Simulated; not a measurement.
# Ag2Te4Ga2, PBE: a self-consistent calculation at fixed positions

Program: an electronic-structure code (development build), plane waves with its own PAW datasets. The cell is strained, with displaced atoms. It was generated, and needn't be a real material.

## Input

Lengths are in Å, energies in eV and positions fractional. Keys for the starting density, mixing and convergence are left out.

```yaml
crystal:
  lattice:
    - [-0.074489, 6.426093, 0.082156]
    - [6.452174, -0.074489, 0.014779]
    - [3.174811, 3.097801, -6.143464]
  atoms:
    - { symbol: Ag, position: [0.071164, 0.020284, 0.979016] }
    - { symbol: Ag, position: [0.754894, 0.270965, 0.509098] }
    - { symbol: Te, position: [0.410697, 0.429071, 0.731799] }
    - { symbol: Te, position: [0.640599, 0.090761, 0.277948] }
    - { symbol: Te, position: [0.901521, 0.847317, 0.764986] }
    - { symbol: Te, position: [0.105284, 0.694005, 0.222678] }
    - { symbol: Ga, position: [0.496217, 0.56452, 0.986907] }
    - { symbol: Ga, position: [0.240723, 0.762205, 0.498261] }
kpoints:
  mp_grid: { grid: [3, 3, 3], shift: [0.0, 0.0, 0.0] }
magnetization:
  spin_polarized: false
scf:
  occupations: { method: fermi_dirac, width: 0.0117 }
  lower_state_search: "off"
hamiltonian:
  pseudopotentials: { kind: paw }
  xc: pbe
basis:
  ecutwfc: 420
```

## Result

- Free energy: -50666.9912 eV per cell, -6333.3739 eV per atom (its zero depends on the PAW datasets)
- Energy extrapolated to zero smearing: -50666.9912 eV per cell
- Valence electrons: 128
- k-points at the start of the run: 14
- Spin: not polarised

Electrons near each atom are the smooth valence density's integral over a sphere (radii in Å: Ag 1.40, Te 1.40, Ga 1.40). The spheres may overlap, only waves up to 11 Å⁻¹ are summed, and the values aren't ionic charges.

| Atom | Electrons |
|---|---|
| Ag 1 | 18.34 |
| Ag 2 | 18.01 |
| Te 3 | 14.16 |
| Te 4 | 14.06 |
| Te 5 | 14.19 |
| Te 6 | 14.32 |
| Ga 7 | 11.82 |
| Ga 8 | 11.95 |

Long-wave Fourier components of the smooth valence density, as the integral over the cell of the density times exp(-iG·r), in electrons:

| h k l | d, Å | Re | Im |
|---|---|---|---|
| 0 0 1 | 6.190 | -0.53 | 4.26 |
| 1 0 0 | 5.762 | 6.48 | 0.67 |
| 0 1 0 | 5.733 | 7.12 | 7.70 |
| 0 1 1 | 5.709 | 7.69 | 2.88 |
| 1 0 1 | 5.643 | 9.39 | -15.8 |
| 1 -1 0 | 4.605 | 0.01 | -8.99 |
| 1 1 1 | 4.500 | -0.53 | -2.35 |
| 1 -1 -1 | 3.721 | 46.4 | -42.4 |
| 1 1 0 | 3.677 | 53.1 | 27.6 |
| 1 -1 1 | 3.669 | 46.8 | 42.6 |
| 1 1 2 | 3.603 | 38.9 | -52.5 |
| 1 0 -1 | 3.513 | 5.24 | -10.8 |
| 0 1 -1 | 3.484 | 4.51 | 17.8 |
| 0 1 2 | 3.469 | 2.58 | -0.12 |

This state isn't known to be the ground state.
